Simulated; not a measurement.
# H12Ga4Bi4I2O8Lu2, r2SCAN: a self-consistent calculation at fixed positions

Program: an electronic-structure code (development build), plane waves with its own PAW datasets. The cell is a stack of two films. It was generated, and needn't be a real material.

## Input

Lengths are in Å, energies in eV and positions fractional. Keys for the starting density, mixing and convergence are left out.

```yaml
crystal:
  lattice:
    - [9.786217, 0.18783, 0.119171]
    - [0.066572, 3.412455, -0.017483]
    - [0.16652, -0.068925, 12.963599]
  atoms:
    - { symbol: H, position: [0.432225, 0.285366, 0.057455] }
    - { symbol: H, position: [0.038368, 0.778484, 0.229648] }
    - { symbol: H, position: [0.536162, 0.782282, 0.198122] }
    - { symbol: H, position: [0.922194, 0.288785, 0.083144] }
    - { symbol: H, position: [0.316877, 0.287163, 0.256798] }
    - { symbol: H, position: [0.142843, 0.790057, 0.027212] }
    - { symbol: H, position: [0.638225, 0.782744, 0.115544] }
    - { symbol: H, position: [0.819123, 0.259249, 0.172636] }
    - { symbol: Ga, position: [0.083218, 0.277209, 0.159626] }
    - { symbol: Ga, position: [0.378681, 0.784058, 0.127293] }
    - { symbol: Ga, position: [0.874664, 0.769437, 0.01636] }
    - { symbol: Ga, position: [0.589198, 0.295318, 0.263337] }
    - { symbol: H, position: [0.291419, 0.276492, 0.196146] }
    - { symbol: H, position: [0.177119, 0.783423, 0.088532] }
    - { symbol: H, position: [0.675473, 0.77181, 0.056608] }
    - { symbol: H, position: [0.793015, 0.267486, 0.228356] }
    - { symbol: Bi, position: [0.821241, 0.727431, 0.557694] }
    - { symbol: Bi, position: [0.814534, 0.725129, 0.888774] }
    - { symbol: Bi, position: [0.327878, 0.71468, 0.556886] }
    - { symbol: Bi, position: [0.332475, 0.731601, 0.892771] }
    - { symbol: I, position: [0.571655, 0.222123, 0.39493] }
    - { symbol: I, position: [0.572161, 0.221188, 0.720921] }
    - { symbol: O, position: [0.936918, 0.734612, 0.393569] }
    - { symbol: O, position: [0.936524, 0.733659, 0.719458] }
    - { symbol: O, position: [0.938062, 0.21783, 0.55656] }
    - { symbol: O, position: [0.929077, 0.215145, 0.889628] }
    - { symbol: O, position: [0.214105, 0.732908, 0.390464] }
    - { symbol: O, position: [0.211994, 0.715402, 0.718515] }
    - { symbol: O, position: [0.215533, 0.224662, 0.559332] }
    - { symbol: O, position: [0.21555, 0.215415, 0.888189] }
    - { symbol: Lu, position: [0.078434, 0.229012, 0.392425] }
    - { symbol: Lu, position: [0.073478, 0.240919, 0.730094] }
kpoints:
  mp_grid: { grid: [2, 5, 2], shift: [0.0, 0.0, 0.5] }
magnetization:
  spin_polarized: false
scf:
  occupations: { method: cold, width: 0.076 }
  lower_state_search: "off"
hamiltonian:
  pseudopotentials: { kind: paw }
  xc: r2scan
basis:
  ecutwfc: 500
```

## Result

- Free energy: -114064.6165 eV per cell, -3564.5193 eV per atom (its zero depends on the PAW datasets)
- Energy extrapolated to zero smearing: -114064.6187 eV per cell
- Valence electrons: 256
- k-points at the start of the run: 10
- Spin: not polarised

Electrons near each atom are the smooth valence density's integral over a sphere (radii in Å: H 0.66, Ga 1.40, Bi 1.40, I 1.40, O 0.95, Lu 1.40). The spheres may overlap, only waves up to 11 Å⁻¹ are summed, and the values aren't ionic charges.

| Atom | Electrons |
|---|---|
| H 1 | 0.60 |
| H 2 | 0.60 |
| H 3 | 0.65 |
| H 4 | 0.65 |
| H 5 | 0.71 |
| H 6 | 0.70 |
| H 7 | 0.72 |
| H 8 | 0.78 |
| Ga 9 | 11.93 |
| Ga 10 | 11.95 |
| Ga 11 | 13.79 |
| Ga 12 | 14.02 |
| H 13 | 0.75 |
| H 14 | 0.72 |
| H 15 | 0.76 |
| H 16 | 0.80 |
| Bi 17 | 12.89 |
| Bi 18 | 14.02 |
| Bi 19 | 12.93 |
| Bi 20 | 12.89 |
| I 21 | 16.32 |
| I 22 | 15.15 |
| O 23 | 5.68 |
| O 24 | 5.73 |
| O 25 | 5.80 |
| O 26 | 5.80 |
| O 27 | 5.70 |
| O 28 | 5.73 |
| O 29 | 5.82 |
| O 30 | 5.76 |
| Lu 31 | 23.06 |
| Lu 32 | 23.07 |

Long-wave Fourier components of the smooth valence density, as its integral over the cell times exp(-iG·r), in electrons:

| h k l | d, Å | Re | Im |
|---|---|---|---|
| 0 0 1 | 12.960 | -22.5 | 17.6 |
| 1 0 0 | 9.778 | 38.4 | -19.9 |
| 1 0 1 | 7.903 | -3.80 | 24.1 |
| 1 0 -1 | 7.712 | -5.42 | -10.7 |
| 0 0 2 | 6.480 | -7.91 | 15.0 |
| 1 0 2 | 5.466 | 2.70 | 13.9 |
| 1 0 -2 | 5.340 | 13.4 | -0.93 |
| 2 0 0 | 4.889 | 19.2 | -11.1 |
| 2 0 1 | 4.613 | -31.1 | 19.3 |
| 2 0 -1 | 4.537 | 4.51 | 48.8 |
| 0 0 3 | 4.320 | 1.96 | -25.5 |
| 1 0 3 | 3.989 | -9.04 | -6.83 |
| 2 0 2 | 3.951 | -15.1 | 58.3 |
| 1 0 -3 | 3.915 | 21.6 | 34.2 |

This state isn't known to be the ground state.
